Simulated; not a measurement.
# K3Rh3Sb2, r2SCAN0: a self-consistent calculation at fixed positions

Program: an electronic-structure code (development build), plane waves with its own PAW datasets. The cell is a known structure type with other elements put in, then strained and with its atoms displaced. It was generated, and needn't be a real material.

## Input

Lengths are in Å, energies in eV and positions fractional. Keys for the starting density, mixing and convergence are left out.

```yaml
crystal:
  lattice:
    - [6.027707, 0.064167, -0.035531]
    - [-2.958283, 5.273277, 0.031093]
    - [-3.036452, 1.754181, 7.169079]
  atoms:
    - { symbol: K, position: [0.550118, 0.559278, 0.503927] }
    - { symbol: Rh, position: [0.482336, 0.96621, 0.989156] }
    - { symbol: Rh, position: [0.987687, 0.511478, 0.982317] }
    - { symbol: Rh, position: [0.473329, 0.496601, 0.976173] }
    - { symbol: Sb, position: [0.252808, 0.725574, 0.72254] }
    - { symbol: Sb, position: [0.749265, 0.228057, 0.283272] }
    - { symbol: K, position: [0.046753, 0.913355, 0.209918] }
    - { symbol: K, position: [0.895329, 0.061069, 0.767554] }
kpoints:
  mp_grid: { grid: [2, 2, 2], shift: [0, 0, 0] }
magnetization:
  spin_polarized: false
scf:
  occupations: { method: fermi_dirac }
hamiltonian:
  pseudopotentials: { kind: paw }
  xc: r2scan0
basis:
  ecutwfc: 500
```

## Result

The hybrid ran on the mesh above. Its free energy and density were then corrected to a 4×4×3 mesh, by adding the change that an r2SCAN run showed between the two meshes.

- Free energy: -36866.1550 eV per cell, -4608.2694 eV per atom (its zero depends on the PAW datasets)
- Valence electrons: 108
- k-points at the start of the run: 8
- Spin: not polarised

Electrons near each atom are the smooth valence density's integral over a sphere (radii in Å: K 1.40, Rh 1.40, Sb 1.40). The spheres may overlap, only waves up to 11 Å⁻¹ are summed, and the values aren't ionic charges.

| Atom | Electrons |
|---|---|
| K 1 | 7.81 |
| Rh 2 | 16.07 |
| Rh 3 | 16.04 |
| Rh 4 | 16.27 |
| Sb 5 | 13.37 |
| Sb 6 | 13.09 |
| K 7 | 7.87 |
| K 8 | 7.88 |

Long-wave Fourier components of the smooth valence density, as its integral over the cell times exp(-iG·r), in electrons:

| h k l | d, Å | Re | Im |
|---|---|---|---|
| 0 0 1 | 7.146 | 36.6 | 5.59 |
| 0 1 0 | 5.143 | -8.90 | 7.35 |
| 1 0 0 | 5.125 | -8.81 | 1.54 |
| 1 -1 -1 | 5.062 | -3.49 | 0.95 |
| 0 1 1 | 4.764 | -23.1 | -3.37 |
| 1 0 -1 | 4.757 | -22.5 | -2.64 |
| 1 -1 0 | 4.651 | -22.4 | 6.17 |
| 0 1 -1 | 3.760 | 10.1 | 7.09 |
| 1 -1 -2 | 3.753 | 9.45 | 0.61 |
| 1 0 1 | 3.750 | 10.8 | -7.26 |
| 0 0 2 | 3.573 | 11.8 | 6.97 |
| 1 0 -2 | 3.343 | -16.7 | 1.51 |
| 0 1 2 | 3.343 | -16.5 | 0.07 |
| 1 -1 1 | 3.286 | -21.0 | -1.14 |

This state isn't known to be the ground state.
